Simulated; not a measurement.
# Cl6V2, r2SCAN: a self-consistent calculation at fixed positions

Program: an electronic-structure code (development build), plane waves with its own PAW datasets. The cell is a crystal's, with a point defect. It was generated, and needn't be a real material.

## Input

Lengths are in Å, energies in eV and positions fractional. Keys for the starting density, mixing and convergence are left out.

```yaml
crystal:
  lattice:
    - [2.83424, 4.958548, 0.18375]
    - [-3.239067, 5.192274, -0.089895]
    - [-2.841039, 1.86076, 5.627975]
  atoms:
    - { symbol: Cl, position: [0.352343, 0.342665, 0.01488] }
    - { symbol: V, position: [0.646447, 0.663587, 0.986919] }
    - { symbol: Cl, position: [0.097994, 0.175457, 0.221674] }
    - { symbol: Cl, position: [0.752665, 0.842356, 0.219335] }
    - { symbol: Cl, position: [0.394234, 0.462524, 0.239275] }
    - { symbol: Cl, position: [0.926727, 0.814662, 0.771452] }
    - { symbol: Cl, position: [0.245511, 0.179074, 0.775877] }
    - { symbol: V, position: [0.635844, 0.487994, 0.746456] }
kpoints:
  mp_grid: { grid: [4, 4, 3], shift: [0.0, 0.5, 0.0] }
magnetization:
  spin_polarized: false
scf:
  occupations: { method: cold, width: 0.0432 }
  lower_state_search: "off"
hamiltonian:
  pseudopotentials: { kind: paw }
  xc: r2scan
basis:
  ecutwfc: 500
```

## Result

- Free energy: -12333.9257 eV per cell, -1541.7407 eV per atom (its zero depends on the PAW datasets)
- Energy extrapolated to zero smearing: -12333.9257 eV per cell
- Valence electrons: 68
- k-points at the start of the run: 24
- Spin: not polarised

Electrons near each atom are the smooth valence density's integral over a sphere (radii in Å: Cl 1.28, V 1.40). The spheres may overlap, only waves up to 11 Å⁻¹ are summed, and the values aren't ionic charges.

| Atom | Electrons |
|---|---|
| Cl 1 | 6.55 |
| V 2 | 12.13 |
| Cl 3 | 6.28 |
| Cl 4 | 6.25 |
| Cl 5 | 6.36 |
| Cl 6 | 6.26 |
| Cl 7 | 6.18 |
| V 8 | 11.76 |

Long-wave Fourier components of the smooth valence density, as the integral over the cell of the density times exp(-iG·r), in electrons:

| h k l | d, Å | Re | Im |
|---|---|---|---|
| 0 0 1 | 5.730 | 20.8 | 5.76 |
| 0 1 1 | 5.035 | -9.08 | -1.94 |
| 1 0 0 | 4.932 | -11.1 | 8.41 |
| 1 1 0 | 4.826 | -5.25 | -7.46 |
| 0 1 0 | 4.709 | -13.9 | 2.60 |
| 1 1 1 | 4.408 | 0.46 | -0.45 |
| 1 0 -1 | 4.175 | -1.08 | 6.43 |
| 1 0 1 | 3.415 | -13.1 | 0.89 |
| 0 1 2 | 3.250 | -2.69 | 5.36 |
| 1 1 -1 | 3.239 | -11.8 | -8.31 |
| 1 2 1 | 3.052 | -5.33 | -3.60 |
| 1 -1 -1 | 3.020 | -1.37 | -1.33 |
| 0 1 -1 | 2.992 | -3.93 | 10.4 |
| 1 1 2 | 2.876 | -4.46 | -2.07 |

This state isn't known to be the ground state.
